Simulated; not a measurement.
# Cr2K8P2, revPBE: a self-consistent calculation at fixed positions

Program: an electronic-structure code (development build), plane waves with its own PAW datasets. The cell is a known structure type with other elements put in, at an estimated volume. It was generated, and needn't be a real material.

## Input

Lengths are in Å, energies in eV and positions fractional. Keys for the starting density, mixing and convergence are left out.

```yaml
crystal:
  lattice:
    - [6.41138, 4.278185, 0.0]
    - [6.41138, -4.278185, 0.0]
    - [0.237594, 0.0, -7.238472]
  atoms:
    - { symbol: Cr, position: [0.5095, 0.4905, 0.0] }
    - { symbol: K, position: [0.8878, 0.3728, 0.8548] }
    - { symbol: K, position: [0.6272, 0.1122, 0.1452] }
    - { symbol: K, position: [0.3656, 0.8468, 0.8066] }
    - { symbol: K, position: [0.1532, 0.6344, 0.1934] }
    - { symbol: K, position: [0.6595, 0.6099, 0.3007] }
    - { symbol: K, position: [0.3901, 0.3405, 0.6993] }
    - { symbol: Cr, position: [0.0, 0.0, 0.0] }
    - { symbol: P, position: [0.5559, 0.0383, 0.8345] }
    - { symbol: P, position: [0.9617, 0.4441, 0.1655] }
    - { symbol: K, position: [0.1251, 0.1419, 0.2993] }
    - { symbol: K, position: [0.8581, 0.8749, 0.7007] }
kpoints:
  mp_grid: { grid: [3, 3, 3], shift: [0.0, 0.0, 0.0] }
magnetization:
  spin_polarized: false
scf:
  occupations: { method: fermi_dirac }
  lower_state_search: "off"
hamiltonian:
  pseudopotentials: { kind: paw }
  xc: revpbe
basis:
  ecutwfc: 420
```

## Result

- Free energy: -20582.0687 eV per cell, -1715.1724 eV per atom (its zero depends on the PAW datasets)
- Energy extrapolated to zero smearing: -20581.5914 eV per cell
- Valence electrons: 110
- k-points at the start of the run: 10
- Spin: not polarised

Electrons near each atom are the smooth valence density's integral over a sphere (radii in Å: Cr 1.40, K 1.40, P 1.39). The spheres may overlap, only waves up to 11 Å⁻¹ are summed, and the values aren't ionic charges.

| Atom | Electrons |
|---|---|
| Cr 1 | 12.99 |
| K 2 | 8.07 |
| K 3 | 8.07 |
| K 4 | 8.07 |
| K 5 | 8.07 |
| K 6 | 8.08 |
| K 7 | 8.08 |
| Cr 8 | 12.99 |
| P 9 | 4.68 |
| P 10 | 4.68 |
| K 11 | 8.09 |
| K 12 | 8.09 |

Long-wave Fourier components of the smooth valence density, as its integral over the cell times exp(-iG·r), in electrons:

| h k l | d, Å | Re | Im |
|---|---|---|---|
| 0 0 1 | 7.239 | 36.3 | 0.00 |
| 0 1 0 | 7.116 | 0.14 | -3.92 |
| 1 0 0 | 7.116 | 0.14 | 3.92 |
| 1 1 0 | 6.408 | 17.4 | 0.00 |
| 0 1 1 | 5.121 | -0.37 | 5.37 |
| 1 0 1 | 5.121 | -0.37 | -5.37 |
| 0 1 -1 | 5.029 | 0.67 | -11.7 |
| 1 0 -1 | 5.029 | 0.67 | 11.7 |
| 1 1 1 | 4.878 | 16.0 | 0.00 |
| 1 1 -1 | 4.722 | 28.1 | 0.00 |
| 1 -1 0 | 4.278 | 15.4 | -0.47 |
| 1 2 0 | 3.822 | -0.32 | 10.3 |
| 2 1 0 | 3.822 | -0.32 | -10.3 |
| 1 -1 1 | 3.683 | 0.01 | 0.96 |

This state isn't known to be the ground state.
